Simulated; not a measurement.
# Lu2TbSb2, r2SCAN: a self-consistent calculation at fixed positions

Program: an electronic-structure code (development build), plane waves with its own PAW datasets. The cell is a known structure type with other elements put in, at an estimated volume. It was generated, and needn't be a real material.

## Input

Lengths are in Å, energies in eV and positions fractional. Keys for the starting density, mixing and convergence are left out.

```yaml
crystal:
  lattice:
    - [0.0, 4.70454374, 0.0]
    - [4.70454374, 0.0, 0.0]
    - [2.35227187, 2.35227187, -5.81211324]
  atoms:
    - { symbol: Lu, position: [0.375, 0.375, 0.25] }
    - { symbol: Lu, position: [0.625, 0.625, 0.75] }
    - { symbol: Tb, position: [0.0, 0.0, 0.0] }
    - { symbol: Sb, position: [0.75, 0.25, 0.5] }
    - { symbol: Sb, position: [0.25, 0.75, 0.5] }
kpoints:
  mp_grid: { grid: [4, 4, 3], shift: [0.5, 0.5, 0.5] }
magnetization:
  spin_polarized: false
scf:
  occupations: { method: fermi_dirac, width: 0.1237 }
  lower_state_search: standard
hamiltonian:
  pseudopotentials: { kind: paw }
  xc: r2scan
basis:
  ecutwfc: 500
```

## Result

- Free energy: -52437.2060 eV per cell, -10487.4412 eV per atom (its zero depends on the PAW datasets)
- Valence electrons: 99
- Spin: not polarised

Electrons near each atom are the smooth valence density's integral over a sphere (radii in Å: Lu 1.40, Tb 1.40, Sb 1.40). The spheres may overlap, only waves up to 11 Å⁻¹ are summed, and the values aren't ionic charges.

| Atom | Electrons |
|---|---|
| Lu 1 | 23.21 |
| Lu 2 | 23.21 |
| Tb 3 | 16.72 |
| Sb 4 | 13.48 |
| Sb 5 | 13.48 |

Long-wave Fourier components of the smooth valence density, as its integral over the cell times exp(-iG·r), in electrons:

| h k l | d, Å | Re | Im |
|---|---|---|---|
| 0 0 1 | 5.812 | -9.35 | 0.00 |
| 0 1 0 | 4.361 | -14.5 | 0.00 |
| 0 1 1 | 4.361 | -14.5 | 0.00 |
| 1 0 0 | 4.361 | -14.5 | 0.00 |
| 1 0 1 | 4.361 | -14.5 | 0.00 |
| 1 1 1 | 3.327 | 29.4 | 0.00 |
| 1 -1 0 | 3.327 | 29.4 | 0.00 |
| 0 1 2 | 2.991 | 35.9 | 0.00 |
| 0 1 -1 | 2.991 | 35.9 | 0.00 |
| 1 0 2 | 2.991 | 35.9 | 0.00 |
| 1 0 -1 | 2.991 | 35.9 | 0.00 |
| 0 0 2 | 2.906 | -4.72 | 0.00 |
| 1 1 0 | 2.887 | 28.4 | 0.00 |
| 1 1 2 | 2.887 | 28.4 | 0.00 |

This state isn't known to be the ground state.
